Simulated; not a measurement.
# ThPd2Ge2, HSE06: a self-consistent calculation at fixed positions

Program: an electronic-structure code (development build), plane waves with its own PAW datasets. The cell matches entry 1539345 of the Crystallography Open Database, at 0.986 times its volume per atom.

## Input

Lengths are in Å, energies in eV and positions fractional. Keys for the starting density, mixing and convergence are left out.

```yaml
crystal:
  lattice:
    - [0.0, 4.274182, 0.0]
    - [4.274182, 0.0, 0.0]
    - [2.137091, 2.137091, -5.027513]
  atoms:
    - { symbol: Th, position: [0.0, 0.0, 0.0] }
    - { symbol: Pd, position: [0.75, 0.25, 0.5] }
    - { symbol: Pd, position: [0.25, 0.75, 0.5] }
    - { symbol: Ge, position: [0.375, 0.375, 0.25] }
    - { symbol: Ge, position: [0.625, 0.625, 0.75] }
kpoints:
  mp_grid: { grid: [3, 3, 2], shift: [0, 0, 0] }
magnetization:
  spin_polarized: false
scf:
  occupations: { method: gaussian, width: 0.1597 }
hamiltonian:
  pseudopotentials: { kind: paw }
  xc: hse06
basis:
  ecutwfc: 420
```

## Result

The hybrid ran on the mesh above. Its free energy and density were then corrected to a 5×5×4 mesh, by adding the change that a PBE run showed between the two meshes.

- Free energy: -35783.0584 eV per cell, -7156.6117 eV per atom (its zero depends on the PAW datasets)
- Valence electrons: 76
- k-points at the start of the run: 8
- Spin: not polarised

Electrons near each atom are the smooth valence density's integral over a sphere (radii in Å: Th 1.40, Pd 1.40, Ge 1.40). The spheres may overlap, only waves up to 11 Å⁻¹ are summed, and the values aren't ionic charges.

| Atom | Electrons |
|---|---|
| Th 1 | 8.40 |
| Pd 2 | 17.67 |
| Pd 3 | 17.67 |
| Ge 4 | 13.33 |
| Ge 5 | 13.33 |

Long-wave Fourier components of the smooth valence density, as its integral over the cell times exp(-iG·r), in electrons:

| h k l | d, Å | Re | Im |
|---|---|---|---|
| 0 0 1 | 5.027 | -22.9 | 0.00 |
| 0 1 0 | 3.933 | -9.77 | 0.00 |
| 0 1 1 | 3.933 | -9.78 | 0.00 |
| 1 0 0 | 3.933 | -9.77 | 0.00 |
| 1 0 1 | 3.933 | -9.78 | 0.00 |
| 1 1 1 | 3.022 | -0.42 | 0.00 |
| 1 -1 0 | 3.022 | -0.42 | 0.00 |
| 0 1 2 | 2.638 | 15.3 | 0.00 |
| 0 1 -1 | 2.638 | 15.4 | 0.00 |
| 1 0 2 | 2.638 | 15.3 | 0.00 |
| 1 0 -1 | 2.638 | 15.4 | 0.00 |
| 1 1 0 | 2.590 | 23.1 | 0.00 |
| 1 1 2 | 2.590 | 23.1 | 0.00 |
| 1 -1 1 | 2.590 | 23.1 | 0.00 |

This state isn't known to be the ground state.
